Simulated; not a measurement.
# FeO3Ba, PBE: a self-consistent calculation at fixed positions

Program: an electronic-structure code (development build), plane waves with its own PAW datasets. The cell matches entry 4124844 of the Crystallography Open Database, at 1.040 times its volume per atom.

## Input

Lengths are in Å, energies in eV and positions fractional. Keys for the starting density, mixing and convergence are left out.

```yaml
crystal:
  lattice:
    - [4.0734, 0.0, 0.0]
    - [0.0, 4.0734, 0.0]
    - [0.0, 0.0, 4.0734]
  atoms:
    - { symbol: Fe, position: [0.5, 0.5, 0.5] }
    - { symbol: O, position: [0.5, 0.5, 0.0] }
    - { symbol: O, position: [0.0, 0.5, 0.5] }
    - { symbol: O, position: [0.5, 0.0, 0.5] }
    - { symbol: Ba, position: [0.0, 0.0, 0.0] }
kpoints:
  mp_grid: { grid: [5, 5, 5], shift: [0.0, 0.0, 0.0] }
magnetization:
  spin_polarized: false
scf:
  occupations: { method: fermi_dirac }
  lower_state_search: "off"
hamiltonian:
  pseudopotentials: { kind: paw }
  xc: pbe
basis:
  ecutwfc: 420
```

## Result

- Free energy: -12133.1362 eV per cell, -2426.6272 eV per atom (its zero depends on the PAW datasets)
- Energy extrapolated to zero smearing: -12132.9920 eV per cell
- Valence electrons: 44
- k-points at the start of the run: 10
- Spin: not polarised

Electrons near each atom are the smooth valence density's integral over a sphere (radii in Å: Fe 1.40, O 0.95, Ba 1.40). The spheres may overlap, only waves up to 11 Å⁻¹ are summed, and the values aren't ionic charges.

| Atom | Electrons |
|---|---|
| Fe 1 | 15.85 |
| O 2 | 5.56 |
| O 3 | 5.56 |
| O 4 | 5.56 |
| Ba 5 | 7.40 |

Long-wave Fourier components of the smooth valence density, as its integral over the cell times exp(-iG·r), in electrons:

| h k l | d, Å | Re | Im |
|---|---|---|---|
| 0 0 1 | 4.073 | -12.7 | 0.00 |
| 0 1 0 | 4.073 | -12.7 | 0.00 |
| 1 0 0 | 4.073 | -12.7 | 0.00 |
| 0 1 1 | 2.880 | 9.78 | 0.00 |
| 0 1 -1 | 2.880 | 9.78 | 0.00 |
| 1 0 1 | 2.880 | 9.78 | 0.00 |
| 1 0 -1 | 2.880 | 9.78 | 0.00 |
| 1 1 0 | 2.880 | 9.78 | 0.00 |
| 1 -1 0 | 2.880 | 9.78 | 0.00 |
| 1 1 1 | 2.352 | 3.22 | 0.00 |
| 1 1 -1 | 2.352 | 3.22 | 0.00 |
| 1 -1 1 | 2.352 | 3.22 | 0.00 |
| 1 -1 -1 | 2.352 | 3.22 | 0.00 |
| 0 0 2 | 2.037 | 18.7 | 0.00 |

This state isn't known to be the ground state.
